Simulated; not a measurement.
# Se2Na2CuAu, PBE +U: a self-consistent calculation at fixed positions

Program: an electronic-structure code (development build), plane waves with its own PAW datasets. The cell is a crystal's, with a point defect. It was generated, and needn't be a real material.

## Input

Lengths are in Å, energies in eV and positions fractional. Keys for the starting density, mixing and convergence are left out.

```yaml
crystal:
  lattice:
    - [4.20209, -0.002474, 1.6e-05]
    - [-0.002474, 4.204439, 0.002917]
    - [2.6e-05, 0.004852, 6.992542]
  atoms:
    - { symbol: Se, position: [0.256019, 0.249689, 0.72276] }
    - { symbol: Se, position: [0.76839, 0.721626, 0.273986] }
    - { symbol: Na, position: [0.258281, 0.232501, 0.149425] }
    - { symbol: Na, position: [0.753039, 0.745883, 0.851223] }
    - { symbol: Cu, position: [0.758318, 0.242702, 0.508171], spin: 1.0 }
    - { symbol: Au, position: [0.242356, 0.736543, 0.501152] }
kpoints:
  mp_grid: { grid: [4, 4, 3], shift: [0.0, 0.5, 0.0] }
magnetization:
  spin_polarized: true
scf:
  occupations: { method: fermi_dirac }
hamiltonian:
  pseudopotentials: { kind: paw }
  xc: pbe
  hubbard:
    sites: [{ species: Cu, l: d, u_eff: 3.66 }]
    projectors: all-electron-ortho-atomic
total_charge: 1
basis:
  ecutwfc: 420
```

## Result

- Free energy: -33696.8984 eV per cell, -5616.1497 eV per atom (its zero depends on the PAW datasets)
- Energy extrapolated to zero smearing: -33696.8574 eV per cell
- Valence electrons: 87
- k-points at the start of the run: 24
- Spin: collinear, with every site's spin moment under 0.01 μB

Electrons near each atom are the smooth valence density's integral over a sphere (radii in Å: Se 1.40, Na 1.40, Cu 1.40, Au 1.40). The spheres may overlap, only waves up to 11 Å⁻¹ are summed, and the values aren't ionic charges.

| Atom | Electrons |
|---|---|
| Se 1 | 15.03 |
| Se 2 | 14.98 |
| Na 3 | 8.20 |
| Na 4 | 8.22 |
| Cu 5 | 18.37 |
| Au 6 | 17.83 |

Eigenvalues of the Hubbard occupation matrices (spin up; spin down):

- Cu 5 3d: 0.97 0.98 0.99 0.99 0.99; 0.97 0.98 0.99 0.99 0.99

Long-wave Fourier components of the smooth valence density, as its integral over the cell times exp(-iG·r), in electrons:

| h k l | d, Å | Re | Im |
|---|---|---|---|
| 0 0 1 | 6.992 | -30.1 | 0.97 |
| 0 1 0 | 4.204 | -2.13 | -2.00 |
| 1 0 0 | 4.202 | 2.33 | 1.74 |
| 0 1 1 | 3.606 | 14.0 | 3.95 |
| 1 0 1 | 3.602 | 9.83 | -3.30 |
| 1 0 -1 | 3.602 | -13.3 | -0.56 |
| 0 1 -1 | 3.601 | -11.8 | 1.18 |
| 0 0 2 | 3.496 | 1.76 | -2.23 |
| 1 -1 0 | 2.974 | 8.26 | -3.09 |
| 1 1 0 | 2.970 | -8.80 | 0.72 |
| 1 -1 -1 | 2.738 | 32.1 | -1.67 |
| 1 -1 1 | 2.736 | 25.8 | -2.38 |
| 1 1 1 | 2.735 | -30.2 | -0.72 |
| 1 1 -1 | 2.733 | -27.6 | -2.36 |

This state isn't known to be the ground state.
